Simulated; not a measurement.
# CuCoP2O7, a composed functional +U: a self-consistent calculation at fixed positions

Program: an electronic-structure code (development build), plane waves with its own PAW datasets. The cell is strained, with displaced atoms. It was generated, and needn't be a real material.

## Input

Lengths are in Å, energies in eV and positions fractional. Keys for the starting density, mixing and convergence are left out.

```yaml
crystal:
  lattice:
    - [1.793999, -4.295264, -0.069169]
    - [2.558194, 2.141632, 4.239346]
    - [-2.587779, -2.025578, 4.214202]
  atoms:
    - { symbol: Cu, position: [0.67595, 0.88958, 0.521596] }
    - { symbol: Co, position: [0.706005, 0.295379, 0.880164] }
    - { symbol: P, position: [0.312832, 0.41046, 0.397878] }
    - { symbol: P, position: [0.091236, 0.837346, 0.008635] }
    - { symbol: O, position: [0.017292, 0.271374, 0.624887] }
    - { symbol: O, position: [0.501675, 0.290104, 0.23055] }
    - { symbol: O, position: [0.511665, 0.529795, 0.592339] }
    - { symbol: O, position: [0.183778, 0.530235, 0.1504] }
    - { symbol: O, position: [0.424916, 0.010694, 0.848403] }
    - { symbol: O, position: [0.984123, 0.688446, 0.868415] }
    - { symbol: O, position: [0.923397, 0.994965, 0.154534] }
kpoints:
  mp_grid: { grid: [4, 4, 4], shift: [0.5, 0.5, 0.0] }
magnetization:
  spin_polarized: false
scf:
  occupations: { method: fermi_dirac }
  lower_state_search: "off"
hamiltonian:
  pseudopotentials: { kind: paw }
  xc: { exchange: { slater: 0.15, rpw86: 0.85 }, correlation: lyp }
  hubbard:
    projectors: all-electron-ortho-atomic
    sites:
      - { species: Co, l: d, u_eff: 4.26 }
      - { species: Cu, l: d, u_eff: 2.29 }
basis:
  ecutwfc: 420
```

## Result

- Free energy: -17274.1502 eV per cell, -1570.3773 eV per atom (its zero depends on the PAW datasets)
- Energy extrapolated to zero smearing: -17274.0840 eV per cell
- Valence electrons: 88
- k-points at the start of the run: 32
- Spin: not polarised

Electrons near each atom are the smooth valence density's integral over a sphere (radii in Å: Cu 1.40, Co 1.39, P 1.39, O 0.95). The spheres may overlap, only waves up to 11 Å⁻¹ are summed, and the values aren't ionic charges.

| Atom | Electrons |
|---|---|
| Cu 1 | 18.55 |
| Co 2 | 16.75 |
| P 3 | 8.76 |
| P 4 | 9.70 |
| O 5 | 5.84 |
| O 6 | 5.93 |
| O 7 | 5.78 |
| O 8 | 5.89 |
| O 9 | 5.82 |
| O 10 | 6.18 |
| O 11 | 5.85 |

Eigenvalues of the Hubbard occupation matrices (for one spin):

- Cu 1 3d: 0.87 0.98 0.99 0.99 1.00
- Co 2 3d: 0.25 0.41 0.99 1.00 1.00

Long-wave Fourier components of the smooth valence density, as its integral over the cell times exp(-iG·r), in electrons:

| h k l | d, Å | Re | Im |
|---|---|---|---|
| 0 1 0 | 5.083 | 3.88 | -6.20 |
| 0 0 1 | 5.075 | 0.01 | 11.4 |
| 1 0 0 | 4.466 | -7.95 | 20.1 |
| 0 1 1 | 4.225 | -3.14 | -10.0 |
| 1 -1 0 | 3.846 | -4.13 | 6.78 |
| 1 0 1 | 3.763 | -0.77 | -8.85 |
| 0 1 -1 | 3.177 | -9.04 | -11.2 |
| 1 -1 -1 | 3.112 | -23.0 | -15.0 |
| 1 0 -1 | 3.052 | 20.7 | -3.64 |
| 1 1 1 | 3.028 | 31.1 | 3.70 |
| 1 -1 1 | 3.021 | -12.8 | -37.8 |
| 1 1 0 | 3.014 | 1.19 | 15.5 |
| 0 2 1 | 2.577 | -8.29 | -19.8 |
| 0 1 2 | 2.574 | 15.1 | 11.8 |

This state isn't known to be the ground state.
